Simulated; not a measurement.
# ZrF6Re2, revPBE0: a self-consistent calculation at fixed positions

Program: an electronic-structure code (development build), plane waves with its own PAW datasets. The cell is a known structure type with other elements put in, then strained and with its atoms displaced. It was generated, and needn't be a real material.

## Input

Lengths are in Å, energies in eV and positions fractional. Keys for the starting density, mixing and convergence are left out.

```yaml
crystal:
  lattice:
    - [2.466221, 4.37472, 0.124377]
    - [-2.475723, 4.380205, 0.001371]
    - [0.115207, 0.067998, 4.661802]
  atoms:
    - { symbol: Zr, position: [0.069909, 0.964584, 0.015979] }
    - { symbol: F, position: [0.675416, 0.330505, 0.274171] }
    - { symbol: F, position: [0.015389, 0.650896, 0.248038] }
    - { symbol: F, position: [0.399785, 0.932125, 0.242347] }
    - { symbol: F, position: [0.966587, 0.35873, 0.721215] }
    - { symbol: F, position: [0.360185, 0.653501, 0.772302] }
    - { symbol: F, position: [0.655573, 0.998803, 0.725777] }
    - { symbol: Re, position: [0.377718, 0.330894, 0.468853] }
    - { symbol: Re, position: [0.681556, 0.644497, 0.492732] }
kpoints:
  mp_grid: { grid: [3, 3, 2], shift: [0, 0, 0] }
magnetization:
  spin_polarized: false
scf:
  occupations: { method: fermi_dirac, width: 0.0148 }
hamiltonian:
  pseudopotentials: { kind: paw }
  xc: revpbe0
basis:
  ecutwfc: 420
```

## Result

The hybrid ran on the mesh above. Its free energy and density were then corrected to a 4×4×4 mesh, by adding the change that a revPBE run showed between the two meshes.

- Free energy: -30777.9967 eV per cell, -3419.7774 eV per atom (its zero depends on the PAW datasets)
- Valence electrons: 84
- k-points at the start of the run: 10
- Spin: not polarised

Electrons near each atom are the smooth valence density's integral over a sphere (radii in Å: Zr 1.40, F 0.96, Re 1.40). The spheres may overlap, only waves up to 11 Å⁻¹ are summed, and the values aren't ionic charges.

| Atom | Electrons |
|---|---|
| Zr 1 | 10.71 |
| F 2 | 7.15 |
| F 3 | 6.92 |
| F 4 | 6.97 |
| F 5 | 6.93 |
| F 6 | 6.97 |
| F 7 | 6.86 |
| Re 8 | 14.79 |
| Re 9 | 15.14 |

Long-wave Fourier components of the smooth valence density, as its integral over the cell times exp(-iG·r), in electrons:

| h k l | d, Å | Re | Im |
|---|---|---|---|
| 0 0 1 | 4.656 | -16.1 | -3.79 |
| 1 1 0 | 4.376 | -0.22 | -2.04 |
| 0 1 0 | 4.306 | -6.49 | 3.31 |
| 1 0 0 | 4.294 | -8.20 | 1.79 |
| 1 0 1 | 3.251 | 13.6 | -6.14 |
| 1 1 1 | 3.236 | 15.0 | -2.00 |
| 0 1 -1 | 3.208 | 15.2 | 4.06 |
| 1 1 -1 | 3.143 | 11.2 | -1.76 |
| 0 1 1 | 3.117 | 16.1 | 4.43 |
| 1 0 -1 | 3.070 | 15.8 | -7.93 |
| 1 2 0 | 2.515 | 5.91 | -1.08 |
| 2 1 0 | 2.508 | 5.24 | -5.86 |
| 1 -1 0 | 2.469 | -1.98 | -3.20 |
| 0 0 2 | 2.328 | -10.8 | 1.13 |

This state isn't known to be the ground state.
